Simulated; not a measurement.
# Sr4O4, r2SCAN: a self-consistent calculation at fixed positions

Program: an electronic-structure code (development build), plane waves with its own PAW datasets. The cell is strained, with displaced atoms. It was generated, and needn't be a real material.

## Input

Lengths are in Å, energies in eV and positions fractional. Keys for the starting density, mixing and convergence are left out.

```yaml
crystal:
  lattice:
    - [-2.645635, -0.002924, 2.648892]
    - [2.627916, -5.280702, 2.637021]
    - [2.653019, 5.299957, 2.650429]
  atoms:
    - { symbol: Sr, position: [0.052239, 0.035575, 0.023258] }
    - { symbol: Sr, position: [0.9524, 0.489198, 0.533329] }
    - { symbol: Sr, position: [0.491854, 0.033357, 0.507786] }
    - { symbol: Sr, position: [0.5447, 0.525514, 0.991403] }
    - { symbol: O, position: [0.047679, 0.211648, 0.764904] }
    - { symbol: O, position: [0.013035, 0.76001, 0.255373] }
    - { symbol: O, position: [0.622262, 0.243209, 0.254867] }
    - { symbol: O, position: [0.478034, 0.756925, 0.753788] }
kpoints:
  mp_grid: { grid: [5, 3, 3], shift: [0.5, 0.5, 0.0] }
magnetization:
  spin_polarized: false
scf:
  occupations: { method: gaussian, width: 0.1933 }
  lower_state_search: "off"
hamiltonian:
  pseudopotentials: { kind: paw }
  xc: r2scan
basis:
  ecutwfc: 500
```

## Result

- Free energy: -16506.5662 eV per cell, -2063.3208 eV per atom (its zero depends on the PAW datasets)
- Energy extrapolated to zero smearing: -16506.5662 eV per cell
- Valence electrons: 64
- k-points at the start of the run: 23
- Spin: not polarised

Electrons near each atom are the smooth valence density's integral over a sphere (radii in Å: Sr 1.40, O 0.95). The spheres may overlap, only waves up to 11 Å⁻¹ are summed, and the values aren't ionic charges.

| Atom | Electrons |
|---|---|
| Sr 1 | 8.19 |
| Sr 2 | 8.12 |
| Sr 3 | 8.12 |
| Sr 4 | 8.07 |
| O 5 | 5.67 |
| O 6 | 5.59 |
| O 7 | 5.68 |
| O 8 | 5.62 |

Long-wave Fourier components of the smooth valence density, as its integral over the cell times exp(-iG·r), in electrons:

| h k l | d, Å | Re | Im |
|---|---|---|---|
| 0 0 1 | 6.119 | 0.41 | 1.24 |
| 0 1 0 | 6.089 | 2.11 | -2.41 |
| 0 1 -1 | 5.290 | 0.28 | 2.74 |
| 1 0 0 | 3.744 | 0.97 | 2.10 |
| 0 1 1 | 3.736 | -0.29 | -0.29 |
| 0 1 -2 | 3.196 | -1.72 | -1.67 |
| 1 0 1 | 3.194 | 5.01 | -3.38 |
| 1 0 -1 | 3.193 | -4.00 | 0.05 |
| 1 1 0 | 3.192 | 3.31 | -7.02 |
| 1 -1 0 | 3.187 | -1.76 | -2.82 |
| 0 2 -1 | 3.183 | -2.15 | -3.88 |
| 0 0 2 | 3.059 | -0.24 | -1.58 |
| 1 1 -1 | 3.058 | -0.27 | 0.73 |
| 1 -1 1 | 3.054 | 2.60 | 5.39 |

This state isn't known to be the ground state.
